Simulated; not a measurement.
# C2Cl5, a composed functional: a self-consistent calculation at fixed positions

Program: an electronic-structure code (development build), plane waves with its own PAW datasets. The system is an isolated atom, molecule or cluster in a periodic box.

## Input

Lengths are in Å, energies in eV and positions fractional. Keys for the starting density, mixing and convergence are left out.

```yaml
crystal:
  lattice:
    - [12.119526, 0.0, 0.0]
    - [0.0, 11.340739, 0.0]
    - [0.0, 0.0, 12.456689]
  atoms:
    - { symbol: C, position: [0.436469119, 0.517828962, 0.458219608], spin: 1.0 }
    - { symbol: C, position: [0.512881893, 0.481264335, 0.541451097], spin: 0.0 }
    - { symbol: Cl, position: [0.375275238, 0.395746165, 0.390613774], spin: 0.0 }
    - { symbol: Cl, position: [0.506829282, 0.606608851, 0.355694432], spin: 0.0 }
    - { symbol: Cl, position: [0.624724762, 0.394949771, 0.494971097], spin: 0.0 }
    - { symbol: Cl, position: [0.445935816, 0.393391149, 0.644305568], spin: 0.0 }
    - { symbol: Cl, position: [0.57243217, 0.60565451, 0.613296503], spin: 0.0 }
kpoints:
  mp_grid: { grid: [1, 1, 1], shift: [0.0, 0.0, 0.0] }
magnetization:
  spin_polarized: true
scf:
  occupations: { method: fermi_dirac }
hamiltonian:
  pseudopotentials: { kind: paw }
  xc: { exchange: slater, correlation: pbe }
basis:
  ecutwfc: 420
```

## Result

- Free energy: -5603.3092 eV per cell, -800.4727 eV per atom (its zero depends on the PAW datasets)
- Energy extrapolated to zero smearing: -5603.3076 eV per cell
- Valence electrons: 43
- k-points at the start of the run: 1
- Spin: collinear
- Total spin moment of the cell: about 1.0 μB

Electrons near each atom are the smooth valence density's integral over a sphere (radii in Å: C 1.06, Cl 1.28). The spheres may overlap, only waves up to 11 Å⁻¹ are summed, and the values aren't ionic charges. The spin moments are the program's own, from other spheres that don't overlap.

| Atom | Electrons | Spin moment, μB |
|---|---|---|
| C 1 | 4.03 | 0.27 |
| C 2 | 4.29 | 0.01 |
| Cl 3 | 6.26 | 0.06 |
| Cl 4 | 6.20 | 0.05 |
| Cl 5 | 6.31 | 0.03 |
| Cl 6 | 6.26 | 0.00 |
| Cl 7 | 6.25 | 0.00 |

Long-wave Fourier components of the smooth valence density, as its integral over the cell times exp(-iG·r), in electrons:

| h k l | d, Å | Re | Im |
|---|---|---|---|
| 0 0 1 | 12.457 | -32.7 | -0.04 |
| 1 0 0 | 12.120 | -35.8 | -0.17 |
| 0 1 0 | 11.341 | -33.8 | -4.03 |
| 1 0 1 | 8.687 | 23.8 | -1.47 |
| 1 0 -1 | 8.687 | 30.0 | -0.38 |
| 0 1 1 | 8.386 | 27.2 | 3.99 |
| 0 1 -1 | 8.386 | 24.6 | 3.86 |
| 1 1 0 | 8.281 | 25.3 | 2.19 |
| 1 -1 0 | 8.281 | 31.2 | -1.47 |
| 1 1 1 | 6.896 | -19.7 | -1.55 |
| 1 1 -1 | 6.896 | -20.5 | -1.57 |
| 1 -1 1 | 6.896 | -18.4 | 3.32 |
| 1 -1 -1 | 6.896 | -27.3 | 1.73 |
| 0 0 2 | 6.228 | 11.0 | 0.28 |

This state isn't known to be the ground state.
